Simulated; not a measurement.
# H6Ag2Ge2, r2SCAN: a self-consistent calculation at fixed positions

Program: an electronic-structure code (development build), plane waves with its own PAW datasets. The cell is a known structure type with other elements put in, at an estimated volume. It was generated, and needn't be a real material.

## Input

Lengths are in Å, energies in eV and positions fractional. Keys for the starting density, mixing and convergence are left out.

```yaml
crystal:
  lattice:
    - [4.851327, 0.0, 0.0]
    - [0.0, 8.109071, 0.0]
    - [0.0, 0.0, 2.993311]
  atoms:
    - { symbol: H, position: [0.2672, 0.0753, 0.5] }
    - { symbol: H, position: [0.7328, 0.9247, 0.5] }
    - { symbol: H, position: [0.2672, 0.4247, 0.5] }
    - { symbol: H, position: [0.7328, 0.5753, 0.5] }
    - { symbol: Ag, position: [0.5, 0.0, 0.0] }
    - { symbol: Ag, position: [0.5, 0.5, 0.0] }
    - { symbol: Ge, position: [0.0515, 0.25, 0.5] }
    - { symbol: Ge, position: [0.9485, 0.75, 0.5] }
    - { symbol: H, position: [0.8425, 0.25, 0.0] }
    - { symbol: H, position: [0.1575, 0.75, 0.0] }
kpoints:
  mp_grid: { grid: [4, 3, 6], shift: [0.5, 0.5, 0.5] }
magnetization:
  spin_polarized: false
scf:
  occupations: { method: fermi_dirac }
  lower_state_search: "off"
hamiltonian:
  pseudopotentials: { kind: paw }
  xc: r2scan
basis:
  ecutwfc: 500
```

## Result

- Free energy: -23903.6596 eV per cell, -2390.3660 eV per atom (its zero depends on the PAW datasets)
- Energy extrapolated to zero smearing: -23903.6287 eV per cell
- Valence electrons: 72
- k-points at the start of the run: 12
- Spin: not polarised

Electrons near each atom are the smooth valence density's integral over a sphere (radii in Å: H 0.66, Ag 1.40, Ge 1.40). The spheres may overlap, only waves up to 11 Å⁻¹ are summed, and the values aren't ionic charges.

| Atom | Electrons |
|---|---|
| H 1 | 0.66 |
| H 2 | 0.66 |
| H 3 | 0.66 |
| H 4 | 0.66 |
| Ag 5 | 18.05 |
| Ag 6 | 18.05 |
| Ge 7 | 12.99 |
| Ge 8 | 12.99 |
| H 9 | 0.63 |
| H 10 | 0.63 |

Long-wave Fourier components of the smooth valence density, as its integral over the cell times exp(-iG·r), in electrons:

| h k l | d, Å | Re | Im |
|---|---|---|---|
| 1 0 0 | 4.851 | -9.06 | 0.00 |
| 1 1 0 | 4.163 | -7.22 | 0.00 |
| 1 -1 0 | 4.163 | 7.22 | 0.00 |
| 0 2 0 | 4.054 | 7.95 | 0.00 |
| 1 2 0 | 3.111 | -45.5 | 0.00 |
| 1 -2 0 | 3.111 | -45.5 | 0.00 |
| 0 0 1 | 2.993 | 4.54 | 0.00 |
| 1 0 1 | 2.547 | -37.8 | 0.00 |
| 1 0 -1 | 2.547 | -37.8 | 0.00 |
| 1 1 1 | 2.430 | 7.28 | 0.00 |
| 1 1 -1 | 2.430 | 7.28 | 0.00 |
| 1 -1 1 | 2.430 | -7.28 | 0.00 |
| 1 -1 -1 | 2.430 | -7.28 | 0.00 |
| 2 0 0 | 2.426 | 32.0 | 0.00 |

This state isn't known to be the ground state.
